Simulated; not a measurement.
# Pt6Cr2, a composed functional: a self-consistent calculation at fixed positions

Program: an electronic-structure code (development build), plane waves with its own PAW datasets. The cell is a crystal's, with a point defect. It was generated, and needn't be a real material.

## Input

Lengths are in Å, energies in eV and positions fractional. Keys for the starting density, mixing and convergence are left out.

```yaml
crystal:
  lattice:
    - [3.736127, -0.037836, -3.737269]
    - [-0.009574, 3.91514, 0.028262]
    - [4.060901, 0.018688, 4.062043]
  atoms:
    - { symbol: Pt, position: [0.251438, 0.512394, 0.763903] }
    - { symbol: Pt, position: [0.7574, 0.544447, 0.260765] }
    - { symbol: Pt, position: [0.025732, 0.037618, 0.490792] }
    - { symbol: Pt, position: [0.508693, 0.93703, 0.994458] }
    - { symbol: Cr, position: [0.242743, 0.557591, 0.189691] }
    - { symbol: Pt, position: [0.713844, 0.533968, 0.749434] }
    - { symbol: Pt, position: [0.971828, 0.007568, 0.974864] }
    - { symbol: Cr, position: [0.484238, 0.973592, 0.488122] }
kpoints:
  mp_grid: { grid: [4, 5, 3], shift: [0.0, 0.0, 0.0] }
magnetization:
  spin_polarized: false
scf:
  occupations: { method: methfessel_paxton, width: 0.1388 }
  lower_state_search: "off"
hamiltonian:
  pseudopotentials: { kind: paw }
  xc: { exchange: { rpbe: 0.13, pbe: 0.87 }, correlation: pbe }
basis:
  ecutwfc: 420
```

## Result

- Free energy: -81903.2943 eV per cell, -10237.9118 eV per atom (its zero depends on the PAW datasets)
- Energy extrapolated to zero smearing: -81903.2932 eV per cell
- Valence electrons: 136
- k-points at the start of the run: 31
- Spin: not polarised

Electrons near each atom are the smooth valence density's integral over a sphere (radii in Å: Pt 1.40, Cr 1.40). The spheres may overlap, only waves up to 11 Å⁻¹ are summed, and the values aren't ionic charges.

| Atom | Electrons |
|---|---|
| Pt 1 | 17.31 |
| Pt 2 | 17.14 |
| Pt 3 | 17.05 |
| Pt 4 | 17.50 |
| Cr 5 | 13.68 |
| Pt 6 | 17.33 |
| Pt 7 | 17.26 |
| Cr 8 | 13.44 |

Long-wave Fourier components of the smooth valence density, as the integral over the cell of the density times exp(-iG·r), in electrons:

| h k l | d, Å | Re | Im |
|---|---|---|---|
| 0 0 1 | 5.744 | 7.80 | 5.15 |
| 1 0 0 | 5.284 | 0.41 | 2.48 |
| 0 1 0 | 3.915 | -0.02 | 14.5 |
| 1 0 -1 | 3.889 | -5.13 | 2.62 |
| 1 0 1 | 3.888 | 0.35 | -2.41 |
| 0 1 1 | 3.245 | 0.58 | 3.72 |
| 0 1 -1 | 3.225 | -5.39 | 8.48 |
| 1 -1 0 | 3.167 | 5.42 | 7.85 |
| 1 1 0 | 3.125 | 2.27 | -10.8 |
| 0 0 2 | 2.872 | 2.03 | 3.37 |
| 1 -1 -1 | 2.780 | 1.41 | 3.93 |
| 1 -1 1 | 2.767 | -5.53 | 15.7 |
| 1 1 1 | 2.751 | -1.05 | 11.7 |
| 1 1 -1 | 2.739 | 3.09 | 5.81 |

This state isn't known to be the ground state. Spin polarisation was switched off, and a magnetic state may lie much lower.
